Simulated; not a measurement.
# Zn4As2N10, a composed functional: a self-consistent calculation at fixed positions

Program: an electronic-structure code (development build), plane waves with its own PAW datasets. The cell is a known structure type with other elements put in, at an estimated volume. It was generated, and needn't be a real material.

## Input

Lengths are in Å, energies in eV and positions fractional. Keys for the starting density, mixing and convergence are left out.

```yaml
crystal:
  lattice:
    - [5.865331, 0.0, 0.0]
    - [1.541747, 6.573285, 0.0]
    - [-0.228034, -1.427559, 5.495251]
  atoms:
    - { symbol: Zn, position: [0.7499, 0.5008, 0.3925] }
    - { symbol: Zn, position: [0.2501, 0.4992, 0.6075] }
    - { symbol: Zn, position: [0.2647, 0.1869, 0.0214] }
    - { symbol: Zn, position: [0.7353, 0.8131, 0.9786] }
    - { symbol: As, position: [0.7518, 0.276, 0.8316] }
    - { symbol: As, position: [0.2482, 0.724, 0.1684] }
    - { symbol: "N", position: [0.032, 0.14, 0.764] }
    - { symbol: "N", position: [0.968, 0.86, 0.236] }
    - { symbol: "N", position: [0.612, 0.125, 0.942] }
    - { symbol: "N", position: [0.388, 0.875, 0.058] }
    - { symbol: "N", position: [0.614, 0.333, 0.581] }
    - { symbol: "N", position: [0.386, 0.667, 0.419] }
    - { symbol: "N", position: [0.253, 0.498, 0.956] }
    - { symbol: "N", position: [0.747, 0.502, 0.044] }
    - { symbol: "N", position: [0.112, 0.302, 0.353] }
    - { symbol: "N", position: [0.888, 0.698, 0.647] }
kpoints:
  mp_grid: { grid: [3, 3, 4], shift: [0.5, 0.0, 0.0] }
magnetization:
  spin_polarized: false
scf:
  occupations: { method: fermi_dirac }
  lower_state_search: "off"
hamiltonian:
  pseudopotentials: { kind: paw }
  xc: { exchange: { rpbe: 0.39, slater: 0.61 }, correlation: lyp }
basis:
  ecutwfc: 420
```

## Result

- Free energy: -26322.6629 eV per cell, -1645.1664 eV per atom (its zero depends on the PAW datasets)
- Energy extrapolated to zero smearing: -26322.3916 eV per cell
- Valence electrons: 128
- k-points at the start of the run: 19
- Spin: not polarised

Electrons near each atom are the smooth valence density's integral over a sphere (radii in Å: Zn 1.40, As 1.40, N 1.02). The spheres may overlap, only waves up to 11 Å⁻¹ are summed, and the values aren't ionic charges.

| Atom | Electrons |
|---|---|
| Zn 1 | 11.75 |
| Zn 2 | 11.75 |
| Zn 3 | 11.73 |
| Zn 4 | 11.73 |
| As 5 | 16.74 |
| As 6 | 16.74 |
| N 7 | 4.75 |
| N 8 | 4.75 |
| N 9 | 4.87 |
| N 10 | 4.87 |
| N 11 | 4.84 |
| N 12 | 4.84 |
| N 13 | 4.88 |
| N 14 | 4.88 |
| N 15 | 4.43 |
| N 16 | 4.43 |

Long-wave Fourier components of the smooth valence density, as its integral over the cell times exp(-iG·r), in electrons:

| h k l | d, Å | Re | Im |
|---|---|---|---|
| 0 1 0 | 6.362 | -21.8 | 0.00 |
| 1 0 0 | 5.709 | 0.12 | 0.00 |
| 0 0 1 | 5.495 | 21.4 | 0.00 |
| 1 1 0 | 4.825 | 9.13 | 0.00 |
| 0 1 -1 | 4.798 | 0.09 | 0.00 |
| 1 0 1 | 3.997 | -20.4 | 0.00 |
| 1 1 -1 | 3.987 | 2.03 | 0.00 |
| 1 0 -1 | 3.922 | 10.0 | 0.00 |
| 1 -1 0 | 3.840 | -5.82 | 0.00 |
| 0 1 1 | 3.721 | 44.8 | 0.00 |
| 1 -1 1 | 3.423 | -8.24 | 0.00 |
| 1 1 1 | 3.347 | -19.8 | 0.00 |
| 0 2 0 | 3.181 | -17.5 | 0.00 |
| 0 2 -1 | 3.113 | -23.7 | 0.00 |

This state isn't known to be the ground state.
